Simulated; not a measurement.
# Pd2, PBE: a self-consistent calculation at fixed positions

Program: an electronic-structure code (development build), plane waves with its own PAW datasets. The system is an isolated atom, molecule or cluster in a periodic box.

## Input

Lengths are in Å, energies in eV and positions fractional. Keys for the starting density, mixing and convergence are left out.

```yaml
crystal:
  lattice:
    - [12.266028, 0.0, 0.0]
    - [0.0, 11.519664, 0.0]
    - [0.0, 0.0, 10.457227]
  atoms:
    - { symbol: Pd, position: [0.326989, 0.720206, 0.069446] }
    - { symbol: Pd, position: [0.262997, 0.856599, 0.874016] }
kpoints:
  mp_grid: { grid: [1, 1, 1], shift: [0.0, 0.0, 0.0] }
magnetization:
  spin_polarized: false
scf:
  occupations: { method: fermi_dirac }
  lower_state_search: "off"
hamiltonian:
  pseudopotentials: { kind: paw }
  xc: pbe
basis:
  ecutwfc: 420
```

## Result

- Free energy: -13939.4676 eV per cell, -6969.7338 eV per atom (its zero depends on the PAW datasets)
- Energy extrapolated to zero smearing: -13939.2810 eV per cell
- Valence electrons: 36
- k-points at the start of the run: 1
- Spin: not polarised

Electrons near each atom are the smooth valence density's integral over a sphere (radii in Å: Pd 1.40). The spheres may overlap, only waves up to 11 Å⁻¹ are summed, and the values aren't ionic charges.

| Atom | Electrons |
|---|---|
| Pd 1 | 16.93 |
| Pd 2 | 16.93 |

Long-wave Fourier components of the smooth valence density, as its integral over the cell times exp(-iG·r), in electrons:

| h k l | d, Å | Re | Im |
|---|---|---|---|
| 1 0 0 | 12.266 | -9.55 | -32.9 |
| 0 1 0 | 11.520 | 7.58 | 30.8 |
| 0 0 1 | 10.457 | 27.9 | 5.01 |
| 1 1 0 | 8.397 | 28.5 | -16.5 |
| 1 -1 0 | 8.397 | -27.4 | 1.14 |
| 1 0 1 | 7.958 | -2.43 | -23.0 |
| 1 0 -1 | 7.958 | -13.7 | -27.6 |
| 0 1 1 | 7.743 | 2.09 | 32.8 |
| 0 1 -1 | 7.743 | 6.93 | 15.6 |
| 1 1 1 | 6.548 | 28.4 | -10.2 |
| 1 1 -1 | 6.548 | 16.7 | -14.1 |
| 1 -1 1 | 6.548 | -10.6 | -1.45 |
| 1 -1 -1 | 6.548 | -31.8 | 7.07 |
| 2 0 0 | 6.133 | -25.0 | 15.8 |

This state isn't known to be the ground state.
